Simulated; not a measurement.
# HgC4F6, r2SCAN: a self-consistent calculation at fixed positions

Program: an electronic-structure code (development build), plane waves with its own PAW datasets. The cell matches entry 4322527 of the Crystallography Open Database, at 0.978 times its volume per atom.

## Input

Lengths are in Å, energies in eV and positions fractional. Keys for the starting density, mixing and convergence are left out.

```yaml
crystal:
  lattice:
    - [4.920063, 0.0, 0.0]
    - [-1.679205, 5.438069, 0.0]
    - [-2.100081, -2.319696, 5.522781]
  atoms:
    - { symbol: Hg, position: [0.0, 0.0, 0.0] }
    - { symbol: C, position: [0.211, 0.131, 0.8091] }
    - { symbol: C, position: [0.789, 0.869, 0.1909] }
    - { symbol: F, position: [0.3881, 0.0127, 0.7443] }
    - { symbol: F, position: [0.6119, 0.9873, 0.2557] }
    - { symbol: C, position: [0.192, 0.324, 0.7372] }
    - { symbol: C, position: [0.808, 0.676, 0.2628] }
    - { symbol: F, position: [0.3306, 0.4104, 0.617] }
    - { symbol: F, position: [0.6694, 0.5896, 0.383] }
    - { symbol: F, position: [0.028, 0.4587, 0.7829] }
    - { symbol: F, position: [0.972, 0.5413, 0.2171] }
kpoints:
  mp_grid: { grid: [4, 4, 3], shift: [0.0, 0.0, 0.5] }
magnetization:
  spin_polarized: false
scf:
  occupations: { method: fermi_dirac }
  lower_state_search: "off"
hamiltonian:
  pseudopotentials: { kind: paw }
  xc: r2scan
basis:
  ecutwfc: 500
```

## Result

- Free energy: -19684.9263 eV per cell, -1789.5388 eV per atom (its zero depends on the PAW datasets)
- Energy extrapolated to zero smearing: -19684.9263 eV per cell
- Valence electrons: 78
- k-points at the start of the run: 26
- Spin: not polarised

Electrons near each atom are the smooth valence density's integral over a sphere (radii in Å: Hg 1.40, C 1.06, F 0.96). The spheres may overlap, only waves up to 11 Å⁻¹ are summed, and the values aren't ionic charges.

| Atom | Electrons |
|---|---|
| Hg 1 | 18.96 |
| C 2 | 4.95 |
| C 3 | 4.95 |
| F 4 | 6.86 |
| F 5 | 6.86 |
| C 6 | 5.79 |
| C 7 | 5.79 |
| F 8 | 6.94 |
| F 9 | 6.94 |
| F 10 | 6.90 |
| F 11 | 6.90 |

Long-wave Fourier components of the smooth valence density, as its integral over the cell times exp(-iG·r), in electrons:

| h k l | d, Å | Re | Im |
|---|---|---|---|
| 0 0 1 | 5.523 | 11.6 | 0.00 |
| 0 1 0 | 5.014 | 7.93 | 0.00 |
| 0 1 -1 | 4.735 | 4.53 | 0.00 |
| 1 0 -1 | 4.418 | -4.73 | 0.00 |
| 1 0 0 | 4.226 | 15.7 | 0.00 |
| 1 -1 0 | 4.200 | 15.5 | 0.00 |
| 1 -1 -1 | 3.538 | 7.87 | 0.00 |
| 1 -1 1 | 3.178 | 4.04 | 0.00 |
| 0 1 1 | 3.154 | 33.5 | 0.00 |
| 1 1 -1 | 3.129 | 7.41 | 0.00 |
| 1 0 -2 | 2.987 | 14.6 | 0.00 |
| 0 1 -2 | 2.949 | 12.6 | 0.00 |
| 1 0 1 | 2.814 | 40.2 | 0.00 |
| 0 0 2 | 2.761 | -13.7 | 0.00 |

This state isn't known to be the ground state.
